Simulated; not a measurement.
# H4Br4, PBE with spin-orbit coupling: a self-consistent calculation at fixed positions

Program: an electronic-structure code (development build), plane waves with its own PAW datasets. The cell is strained, with displaced atoms. It was generated, and needn't be a real material.

## Input

Lengths are in Å, energies in eV and positions fractional. Keys for the starting density, mixing and convergence are left out.

```yaml
crystal:
  lattice:
    - [-5.363826, -0.00767, -0.210854]
    - [0.230137, 0.00952, 5.863534]
    - [0.007788, 5.418183, 0.008856]
  atoms:
    - { symbol: H, position: [0.987669, 0.005101, 0.010565] }
    - { symbol: H, position: [0.508001, 0.501274, 0.986356] }
    - { symbol: H, position: [0.476283, 0.988365, 0.51038] }
    - { symbol: H, position: [0.012821, 0.498052, 0.475059] }
    - { symbol: Br, position: [0.013025, 0.980646, 0.489437] }
    - { symbol: Br, position: [0.506596, 0.508621, 0.527347] }
    - { symbol: Br, position: [0.495907, 0.984816, 0.028049] }
    - { symbol: Br, position: [0.990736, 0.495139, 0.027011] }
kpoints:
  mp_grid: { grid: [4, 3, 4], shift: [0.0, 0.0, 0.5] }
magnetization:
  noncollinear: true
  spin_orbit: true
scf:
  occupations: { method: fermi_dirac }
hamiltonian:
  pseudopotentials: { kind: paw_fr }
  xc: pbe
basis:
  ecutwfc: 420
```

## Result

- Free energy: -11189.5484 eV per cell, -1398.6936 eV per atom (its zero depends on the PAW datasets)
- Energy extrapolated to zero smearing: -11189.5101 eV per cell
- Valence electrons: 32
- k-points at the start of the run: 24
- Spin: spinor wavefunctions, with every site's spin moment under 0.01 μB

Electrons near each atom are the smooth valence density's integral over a sphere (radii in Å: H 0.66, Br 1.40). The spheres may overlap, only waves up to 11 Å⁻¹ are summed, and the values aren't ionic charges.

| Atom | Electrons |
|---|---|
| H 1 | 0.35 |
| H 2 | 0.35 |
| H 3 | 0.35 |
| H 4 | 0.35 |
| Br 5 | 5.80 |
| Br 6 | 5.80 |
| Br 7 | 5.80 |
| Br 8 | 5.80 |

Long-wave Fourier components of the smooth valence density, as its integral over the cell times exp(-iG·r), in electrons:

| h k l | d, Å | Re | Im |
|---|---|---|---|
| 0 1 0 | 5.850 | -0.05 | 1.35 |
| 0 0 1 | 5.418 | -0.06 | -1.33 |
| 1 0 0 | 5.351 | -0.03 | -0.13 |
| 1 -1 0 | 4.112 | -0.07 | -0.59 |
| 0 1 1 | 3.981 | -0.01 | -1.49 |
| 0 1 -1 | 3.969 | -0.07 | 0.45 |
| 1 0 -1 | 3.812 | -0.02 | 1.74 |
| 1 1 0 | 3.803 | 0.05 | -1.17 |
| 1 0 1 | 3.802 | -0.07 | -0.64 |
| 1 -1 -1 | 3.282 | -10.7 | -0.78 |
| 1 -1 1 | 3.269 | -10.7 | 2.37 |
| 1 1 1 | 3.113 | -9.82 | 1.07 |
| 1 1 -1 | 3.112 | -9.74 | -1.81 |
| 0 2 0 | 2.925 | 12.1 | 1.03 |

This state isn't known to be the ground state.
